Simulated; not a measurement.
# Sb4Y3, PBE: a self-consistent calculation at fixed positions

Program: an electronic-structure code (development build), plane waves with its own PAW datasets. The cell is a crystal's, with a point defect. It was generated, and needn't be a real material.

## Input

Lengths are in Å, energies in eV and positions fractional. Keys for the starting density, mixing and convergence are left out.

```yaml
crystal:
  lattice:
    - [-5.900603, 0.032679, 0.066504]
    - [-0.066504, 0.025245, 5.922458]
    - [2.884371, 5.958953, 2.953222]
  atoms:
    - { symbol: Sb, position: [0.006607, 0.019275, 0.003458] }
    - { symbol: Sb, position: [0.472951, 0.486476, 0.999015] }
    - { symbol: Sb, position: [0.799321, 0.767691, 0.486264] }
    - { symbol: Sb, position: [0.256718, 0.232256, 0.482532] }
    - { symbol: "Y", position: [0.745521, 0.20074, 0.474589] }
    - { symbol: "Y", position: [0.016441, 0.548134, 0.015262] }
    - { symbol: "Y", position: [0.436284, 0.003872, 0.022229] }
kpoints:
  mp_grid: { grid: [4, 4, 3], shift: [0.0, 0.0, 0.0] }
magnetization:
  spin_polarized: false
scf:
  occupations: { method: fermi_dirac }
  lower_state_search: "off"
hamiltonian:
  pseudopotentials: { kind: paw }
  xc: pbe
basis:
  ecutwfc: 420
```

## Result

- Free energy: -37485.5646 eV per cell, -5355.0807 eV per atom (its zero depends on the PAW datasets)
- Energy extrapolated to zero smearing: -37485.4982 eV per cell
- Valence electrons: 93
- k-points at the start of the run: 26
- Spin: not polarised

Electrons near each atom are the smooth valence density's integral over a sphere (radii in Å: Sb 1.40, Y 1.40). The spheres may overlap, only waves up to 11 Å⁻¹ are summed, and the values aren't ionic charges.

| Atom | Electrons |
|---|---|
| Sb 1 | 13.42 |
| Sb 2 | 13.36 |
| Sb 3 | 13.26 |
| Sb 4 | 13.17 |
| Y 5 | 9.12 |
| Y 6 | 9.04 |
| Y 7 | 9.14 |

Long-wave Fourier components of the smooth valence density, as its integral over the cell times exp(-iG·r), in electrons:

| h k l | d, Å | Re | Im |
|---|---|---|---|
| 0 0 1 | 5.962 | 8.95 | -6.21 |
| 0 1 1 | 5.321 | -6.37 | 6.08 |
| 1 0 0 | 5.311 | 3.77 | 0.98 |
| 0 1 0 | 5.286 | 5.64 | -8.17 |
| 1 0 -1 | 5.265 | -2.67 | -14.1 |
| 1 1 0 | 4.227 | -5.89 | 7.47 |
| 1 -1 -1 | 4.133 | -5.54 | -1.01 |
| 1 1 1 | 3.471 | 22.0 | -2.13 |
| 1 1 -1 | 3.426 | 20.8 | -6.36 |
| 1 -1 0 | 3.400 | 21.8 | -3.75 |
| 1 -1 -2 | 3.394 | 22.8 | -7.96 |
| 1 0 1 | 3.313 | -1.41 | -10.6 |
| 0 1 2 | 3.313 | 6.41 | -5.67 |
| 0 1 -1 | 3.288 | -2.64 | 6.02 |

This state isn't known to be the ground state.
